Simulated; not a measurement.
# NH12B2, r2SCAN: a self-consistent calculation at fixed positions

Program: an electronic-structure code (development build), plane waves with its own PAW datasets. The cell is a crystal's, with a point defect. It was generated, and needn't be a real material.

## Input

Lengths are in Å, energies in eV and positions fractional. Keys for the starting density, mixing and convergence are left out.

```yaml
crystal:
  lattice:
    - [5.299523, -0.0953, -0.043147]
    - [-0.086326, 4.690933, 0.025372]
    - [-0.039876, 0.025886, 4.904933]
  atoms:
    - { symbol: "N", position: [0.491314, 0.757348, 0.81335] }
    - { symbol: H, position: [0.002253, 0.456865, 0.341749] }
    - { symbol: H, position: [0.495427, 0.544392, 0.844896] }
    - { symbol: H, position: [0.144436, 0.154354, 0.400751] }
    - { symbol: H, position: [0.364117, 0.859042, 0.891019] }
    - { symbol: H, position: [0.859053, 0.145778, 0.39105] }
    - { symbol: H, position: [0.647302, 0.853014, 0.890429] }
    - { symbol: B, position: [0.996641, 0.190818, 0.000574] }
    - { symbol: B, position: [0.498312, 0.819027, 0.499098] }
    - { symbol: H, position: [0.999736, 0.960939, 0.938687] }
    - { symbol: H, position: [0.495713, 0.03938, 0.435531] }
    - { symbol: H, position: [0.18266, 0.27068, 0.904753] }
    - { symbol: H, position: [0.319525, 0.73439, 0.39511] }
    - { symbol: H, position: [0.813002, 0.255901, 0.895385] }
    - { symbol: H, position: [0.689626, 0.744306, 0.400781] }
kpoints:
  mp_grid: { grid: [4, 4, 4], shift: [0.0, 0.5, 0.0] }
magnetization:
  spin_polarized: false
scf:
  occupations: { method: gaussian, width: 0.014 }
  lower_state_search: "off"
hamiltonian:
  pseudopotentials: { kind: paw }
  xc: r2scan
total_charge: -1
basis:
  ecutwfc: 500
```

## Result

- Free energy: -882.0988 eV per cell, -58.8066 eV per atom (its zero depends on the PAW datasets)
- Energy extrapolated to zero smearing: -882.0986 eV per cell
- Valence electrons: 24
- k-points at the start of the run: 32
- Spin: not polarised

Electrons near each atom are the smooth valence density's integral over a sphere (radii in Å: N 1.02, H 0.66, B 1.15). The spheres may overlap, only waves up to 11 Å⁻¹ are summed, and the values aren't ionic charges.

| Atom | Electrons |
|---|---|
| N 1 | 5.77 |
| H 2 | 0.55 |
| H 3 | 0.96 |
| H 4 | 0.51 |
| H 5 | 1.14 |
| H 6 | 0.49 |
| H 7 | 1.00 |
| B 8 | 3.43 |
| B 9 | 4.08 |
| H 10 | 0.87 |
| H 11 | 0.90 |
| H 12 | 0.84 |
| H 13 | 0.85 |
| H 14 | 0.85 |
| H 15 | 0.80 |

Long-wave Fourier components of the smooth valence density, as its integral over the cell times exp(-iG·r), in electrons:

| h k l | d, Å | Re | Im |
|---|---|---|---|
| 1 0 0 | 5.296 | -4.02 | -0.23 |
| 0 0 1 | 4.904 | 1.22 | 3.56 |
| 0 1 0 | 4.688 | 3.64 | 4.18 |
| 1 0 -1 | 3.627 | 2.39 | 4.34 |
| 1 -1 0 | 3.575 | -0.63 | 9.76 |
| 1 0 1 | 3.570 | 2.61 | -4.25 |
| 1 1 0 | 3.449 | -0.26 | -9.29 |
| 0 1 1 | 3.406 | -3.33 | -1.58 |
| 0 1 -1 | 3.372 | 2.99 | -2.26 |
| 1 -1 -1 | 2.915 | 5.11 | 0.74 |
| 1 -1 1 | 2.864 | -1.13 | 1.89 |
| 1 1 -1 | 2.825 | -0.85 | -2.06 |
| 1 1 1 | 2.817 | 5.20 | -0.21 |
| 2 0 0 | 2.648 | 5.60 | 0.49 |

This state isn't known to be the ground state.
